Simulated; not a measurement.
# Ni2TiGa, a composed functional: a self-consistent calculation at fixed positions

Program: an electronic-structure code (development build), plane waves with its own PAW datasets. The cell is strained, with displaced atoms. It was generated, and needn't be a real material.

## Input

Lengths are in Å, energies in eV and positions fractional. Keys for the starting density, mixing and convergence are left out.

```yaml
crystal:
  lattice:
    - [-0.023768, 2.968457, 2.891916]
    - [2.974831, 0.037632, 2.830516]
    - [3.014426, 2.94665, -0.001962]
  atoms:
    - { symbol: Ni, position: [0.294327, 0.331958, 0.174232], spin: 2.0 }
    - { symbol: Ni, position: [0.7432, 0.758929, 0.791106], spin: 2.0 }
    - { symbol: Ti, position: [0.536812, 0.471397, 0.45301], spin: 1.0 }
    - { symbol: Ga, position: [0.013436, 0.942576, 0.024061] }
kpoints:
  mp_grid: { grid: [5, 5, 5], shift: [0, 0, 0] }
magnetization:
  spin_polarized: true
scf:
  occupations: { method: fermi_dirac }
hamiltonian:
  pseudopotentials: { kind: paw }
  xc:
    exchange: pbe
    correlation: pbe
    exx: { coeff: 0.274, omega: 0.269 }
basis:
  ecutwfc: 420
```

## Result

- Free energy: -17958.5067 eV per cell, -4489.6267 eV per atom (its zero depends on the PAW datasets)
- Energy extrapolated to zero smearing: -17958.4753 eV per cell
- Valence electrons: 61
- k-points at the start of the run: 63
- Spin: collinear, with every site's spin moment under 0.01 μB

Electrons near each atom are the smooth valence density's integral over a sphere (radii in Å: Ni 1.38, Ti 1.40, Ga 1.40). The spheres may overlap, only waves up to 11 Å⁻¹ are summed, and the values aren't ionic charges.

| Atom | Electrons |
|---|---|
| Ni 1 | 18.27 |
| Ni 2 | 18.17 |
| Ti 3 | 11.17 |
| Ga 4 | 12.67 |

Long-wave Fourier components of the smooth valence density, as the integral over the cell of the density times exp(-iG·r), in electrons:

| h k l | d, Å | Re | Im |
|---|---|---|---|
| 1 0 0 | 3.430 | -2.68 | 1.57 |
| 0 0 1 | 3.394 | 12.4 | -2.66 |
| 1 1 1 | 3.393 | 2.58 | -0.91 |
| 0 1 0 | 3.334 | -5.02 | 3.85 |
| 0 1 1 | 3.006 | -11.4 | 10.1 |
| 1 0 1 | 2.938 | -10.7 | -1.42 |
| 1 1 0 | 2.861 | -7.30 | 11.8 |
| 1 1 2 | 2.107 | 31.8 | -1.44 |
| 1 0 -1 | 2.095 | 29.8 | -6.26 |
| 1 -1 0 | 2.095 | 32.6 | -1.46 |
| 2 1 1 | 2.071 | 31.5 | -8.18 |
| 1 2 1 | 2.050 | 28.0 | -6.08 |
| 0 1 -1 | 2.029 | 27.1 | -3.88 |
| 1 -1 -1 | 1.812 | 8.59 | 1.24 |

This state isn't known to be the ground state.
